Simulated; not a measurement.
# Cu3NbSe4, PBE: a self-consistent calculation at fixed positions

Program: an electronic-structure code (development build), plane waves with its own PAW datasets. The cell is a known structure type with other elements put in, then strained and with its atoms displaced. It was generated, and needn't be a real material.

## Input

Lengths are in Å, energies in eV and positions fractional. Keys for the starting density, mixing and convergence are left out.

```yaml
crystal:
  lattice:
    - [5.683281, 0.15005, -0.164552]
    - [0.15005, 5.610622, -0.024079]
    - [-0.164552, -0.024079, 5.380984]
  atoms:
    - { symbol: Cu, position: [0.020541, 0.450957, 0.571109] }
    - { symbol: Cu, position: [0.492516, 0.969905, 0.478665] }
    - { symbol: Cu, position: [0.458199, 0.492615, 0.004585] }
    - { symbol: Nb, position: [0.469849, 0.520224, 0.481965] }
    - { symbol: Se, position: [0.280858, 0.254409, 0.252858] }
    - { symbol: Se, position: [0.272466, 0.813733, 0.74828] }
    - { symbol: Se, position: [0.74992, 0.696492, 0.274114] }
    - { symbol: Se, position: [0.771532, 0.255976, 0.756264] }
kpoints:
  mp_grid: { grid: [3, 3, 4], shift: [0.0, 0.5, 0.0] }
magnetization:
  spin_polarized: false
scf:
  occupations: { method: fermi_dirac }
  lower_state_search: "off"
hamiltonian:
  pseudopotentials: { kind: paw }
  xc: pbe
basis:
  ecutwfc: 420
```

## Result

- Free energy: -46305.4902 eV per cell, -5788.1863 eV per atom (its zero depends on the PAW datasets)
- Energy extrapolated to zero smearing: -46305.4887 eV per cell
- Valence electrons: 134
- k-points at the start of the run: 19
- Spin: not polarised

Electrons near each atom are the smooth valence density's integral over a sphere (radii in Å: Cu 1.40, Nb 1.40, Se 1.40). The spheres may overlap, only waves up to 11 Å⁻¹ are summed, and the values aren't ionic charges.

| Atom | Electrons |
|---|---|
| Cu 1 | 18.80 |
| Cu 2 | 19.01 |
| Cu 3 | 18.87 |
| Nb 4 | 12.02 |
| Se 5 | 15.58 |
| Se 6 | 15.26 |
| Se 7 | 15.34 |
| Se 8 | 15.24 |

Long-wave Fourier components of the smooth valence density, as the integral over the cell of the density times exp(-iG·r), in electrons:

| h k l | d, Å | Re | Im |
|---|---|---|---|
| 1 0 0 | 5.670 | -30.1 | -9.24 |
| 0 1 0 | 5.605 | -27.4 | -3.35 |
| 0 0 1 | 5.374 | -27.6 | 3.68 |
| 1 1 0 | 4.095 | -8.35 | -11.4 |
| 1 0 -1 | 4.021 | -5.90 | -13.9 |
| 0 1 -1 | 3.891 | -11.5 | -4.19 |
| 1 -1 0 | 3.885 | -6.93 | 7.05 |
| 0 1 1 | 3.866 | -6.07 | -1.04 |
| 1 0 1 | 3.790 | -4.89 | 11.7 |
| 1 1 -1 | 3.334 | 29.7 | -27.0 |
| 1 -1 -1 | 3.204 | 38.4 | 42.9 |
| 1 1 1 | 3.185 | 44.2 | 47.1 |
| 1 -1 1 | 3.096 | 26.4 | -54.2 |
| 2 0 0 | 2.835 | 5.68 | 16.9 |

This state isn't known to be the ground state.
